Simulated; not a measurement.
# Se2CdNi2, a composed functional: a self-consistent calculation at fixed positions

Program: an electronic-structure code (development build), plane waves with its own PAW datasets. The cell is a known structure type with other elements put in, at an estimated volume. It was generated, and needn't be a real material.

## Input

Lengths are in Å, energies in eV and positions fractional. Keys for the starting density, mixing and convergence are left out.

```yaml
crystal:
  lattice:
    - [0.0, 3.82608, 0.0]
    - [3.82608, 0.0, 0.0]
    - [1.91304, 1.91304, -6.599692]
  atoms:
    - { symbol: Se, position: [0.36, 0.36, 0.28] }
    - { symbol: Se, position: [0.64, 0.64, 0.72] }
    - { symbol: Cd, position: [0.0, 0.0, 0.0] }
    - { symbol: Ni, position: [0.75, 0.25, 0.5] }
    - { symbol: Ni, position: [0.25, 0.75, 0.5] }
kpoints:
  mp_grid: { grid: [3, 3, 2], shift: [0, 0, 0] }
magnetization:
  spin_polarized: false
scf:
  occupations: { method: fermi_dirac, width: 0.0316 }
hamiltonian:
  pseudopotentials: { kind: paw }
  xc:
    exchange: pbe
    correlation: pbe
    exx: { coeff: 0.404, omega: 0.158 }
basis:
  ecutwfc: 420
```

## Result

The hybrid ran on the mesh above. Its free energy and density were then corrected to a 5×5×3 mesh, by adding the change that a PBE run showed between the two meshes.

- Free energy: -30876.5402 eV per cell, -6175.3080 eV per atom (its zero depends on the PAW datasets)
- Valence electrons: 88
- k-points at the start of the run: 8
- Spin: not polarised

Electrons near each atom are the smooth valence density's integral over a sphere (radii in Å: Se 1.40, Cd 1.40, Ni 1.38). The spheres may overlap, only waves up to 11 Å⁻¹ are summed, and the values aren't ionic charges.

| Atom | Electrons |
|---|---|
| Se 1 | 15.06 |
| Se 2 | 15.06 |
| Cd 3 | 18.44 |
| Ni 4 | 17.83 |
| Ni 5 | 17.83 |

Long-wave Fourier components of the smooth valence density, as its integral over the cell times exp(-iG·r), in electrons:

| h k l | d, Å | Re | Im |
|---|---|---|---|
| 0 0 1 | 6.600 | -21.1 | 0.00 |
| 0 1 0 | 3.675 | -0.46 | 0.00 |
| 0 1 1 | 3.675 | -0.46 | 0.00 |
| 1 0 0 | 3.675 | -0.46 | 0.00 |
| 1 0 1 | 3.675 | -0.46 | 0.00 |
| 0 0 2 | 3.300 | 21.5 | 0.00 |
| 0 1 2 | 2.887 | 31.5 | 0.00 |
| 0 1 -1 | 2.887 | 31.5 | 0.00 |
| 1 0 2 | 2.887 | 31.5 | 0.00 |
| 1 0 -1 | 2.887 | 31.5 | 0.00 |
| 1 1 1 | 2.705 | 6.67 | 0.00 |
| 1 -1 0 | 2.705 | 6.71 | 0.00 |
| 1 1 0 | 2.503 | 33.0 | 0.00 |
| 1 1 2 | 2.503 | 33.1 | 0.00 |

This state isn't known to be the ground state.
